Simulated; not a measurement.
# ZnS2, r2SCAN: a self-consistent calculation at fixed positions

Program: an electronic-structure code (development build), plane waves with its own PAW datasets. The cell is a crystal's, with a point defect. It was generated, and needn't be a real material.

## Input

Lengths are in Å, energies in eV and positions fractional. Keys for the starting density, mixing and convergence are left out.

```yaml
crystal:
  lattice:
    - [1.836332, 3.179418, -0.07012]
    - [-1.931243, 3.234215, 0.00711]
    - [-0.126333, -0.059508, 6.273188]
  atoms:
    - { symbol: Zn, position: [0.361108, 0.287721, 0.996367] }
    - { symbol: S, position: [0.346683, 0.333642, 0.381643] }
    - { symbol: S, position: [0.681045, 0.641647, 0.89576] }
kpoints:
  mp_grid: { grid: [6, 6, 3], shift: [0.0, 0.0, 0.5] }
magnetization:
  spin_polarized: false
scf:
  occupations: { method: fermi_dirac }
hamiltonian:
  pseudopotentials: { kind: paw }
  xc: r2scan
basis:
  ecutwfc: 500
```

## Result

- Free energy: -5136.4714 eV per cell, -1712.1571 eV per atom (its zero depends on the PAW datasets)
- Energy extrapolated to zero smearing: -5136.4005 eV per cell
- Valence electrons: 24
- k-points at the start of the run: 56
- Spin: not polarised

Electrons near each atom are the smooth valence density's integral over a sphere (radii in Å: Zn 1.40, S 1.32). The spheres may overlap, only waves up to 11 Å⁻¹ are summed, and the values aren't ionic charges.

| Atom | Electrons |
|---|---|
| Zn 1 | 11.61 |
| S 2 | 4.82 |
| S 3 | 5.38 |

Long-wave Fourier components of the smooth valence density, as the integral over the cell of the density times exp(-iG·r), in electrons:

| h k l | d, Å | Re | Im |
|---|---|---|---|
| 0 0 1 | 6.268 | 11.1 | -0.06 |
| 0 1 0 | 3.289 | -5.43 | -8.68 |
| 1 1 0 | 3.205 | -7.63 | 6.90 |
| 1 0 0 | 3.204 | -8.39 | -6.30 |
| 0 0 2 | 3.134 | 9.53 | 5.70 |
| 0 1 1 | 2.944 | -4.77 | -5.19 |
| 1 0 -1 | 2.907 | -2.64 | -3.32 |
| 0 1 -1 | 2.882 | 0.00 | -4.85 |
| 1 1 -1 | 2.877 | -7.62 | 3.43 |
| 1 1 1 | 2.831 | -2.47 | 3.32 |
| 1 0 1 | 2.802 | -7.42 | -3.06 |
| 0 1 2 | 2.299 | -1.58 | -8.24 |
| 1 0 -2 | 2.293 | -4.88 | -3.69 |
| 1 1 -2 | 2.264 | -4.16 | 6.69 |

This state isn't known to be the ground state.
